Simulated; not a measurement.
# P2Pd2Sr, PBEsol: a self-consistent calculation at fixed positions

Program: an electronic-structure code (development build), plane waves with its own PAW datasets. The cell is strained, with displaced atoms. It was generated, and needn't be a real material.

## Input

Lengths are in Å, energies in eV and positions fractional. Keys for the starting density, mixing and convergence are left out.

```yaml
crystal:
  lattice:
    - [0.048166, 4.272705, 0.006489]
    - [4.260776, 0.048166, 0.005905]
    - [2.147705, 2.153, -4.838761]
  atoms:
    - { symbol: P, position: [0.351954, 0.370358, 0.252799] }
    - { symbol: P, position: [0.577782, 0.583398, 0.788983] }
    - { symbol: Pd, position: [0.764372, 0.169841, 0.484705] }
    - { symbol: Pd, position: [0.278336, 0.769591, 0.464841] }
    - { symbol: Sr, position: [0.996936, 0.913397, 0.98738] }
kpoints:
  mp_grid: { grid: [5, 5, 4], shift: [0.5, 0.0, 0.5] }
magnetization:
  spin_polarized: false
scf:
  occupations: { method: fermi_dirac, width: 0.044 }
  lower_state_search: "off"
hamiltonian:
  pseudopotentials: { kind: paw }
  xc: pbesol
basis:
  ecutwfc: 420
```

## Result

- Free energy: -18789.5037 eV per cell, -3757.9007 eV per atom (its zero depends on the PAW datasets)
- Energy extrapolated to zero smearing: -18789.4949 eV per cell
- Valence electrons: 56
- k-points at the start of the run: 50
- Spin: not polarised

Electrons near each atom are the smooth valence density's integral over a sphere (radii in Å: P 1.39, Pd 1.40, Sr 1.40). The spheres may overlap, only waves up to 11 Å⁻¹ are summed, and the values aren't ionic charges.

| Atom | Electrons |
|---|---|
| P 1 | 4.99 |
| P 2 | 4.72 |
| Pd 3 | 17.52 |
| Pd 4 | 17.52 |
| Sr 5 | 8.17 |

Long-wave Fourier components of the smooth valence density, as its integral over the cell times exp(-iG·r), in electrons:

| h k l | d, Å | Re | Im |
|---|---|---|---|
| 0 0 1 | 4.845 | -21.9 | -4.29 |
| 1 0 0 | 3.913 | 0.83 | -0.60 |
| 1 0 1 | 3.905 | 1.53 | 0.20 |
| 0 1 0 | 3.904 | 9.32 | 4.18 |
| 0 1 1 | 3.896 | -5.35 | 1.13 |
| 1 1 1 | 3.051 | -14.8 | -1.13 |
| 1 -1 0 | 2.983 | -13.8 | 5.12 |
| 1 1 0 | 2.587 | 22.7 | 3.24 |
| 1 0 -1 | 2.580 | 7.00 | -0.41 |
| 0 1 -1 | 2.577 | -2.97 | 1.80 |
| 1 1 2 | 2.577 | 21.3 | 9.69 |
| 1 0 2 | 2.573 | 6.65 | 0.88 |
| 0 1 2 | 2.570 | 7.55 | 4.08 |
| 1 -1 -1 | 2.540 | 20.5 | -11.1 |

This state isn't known to be the ground state.
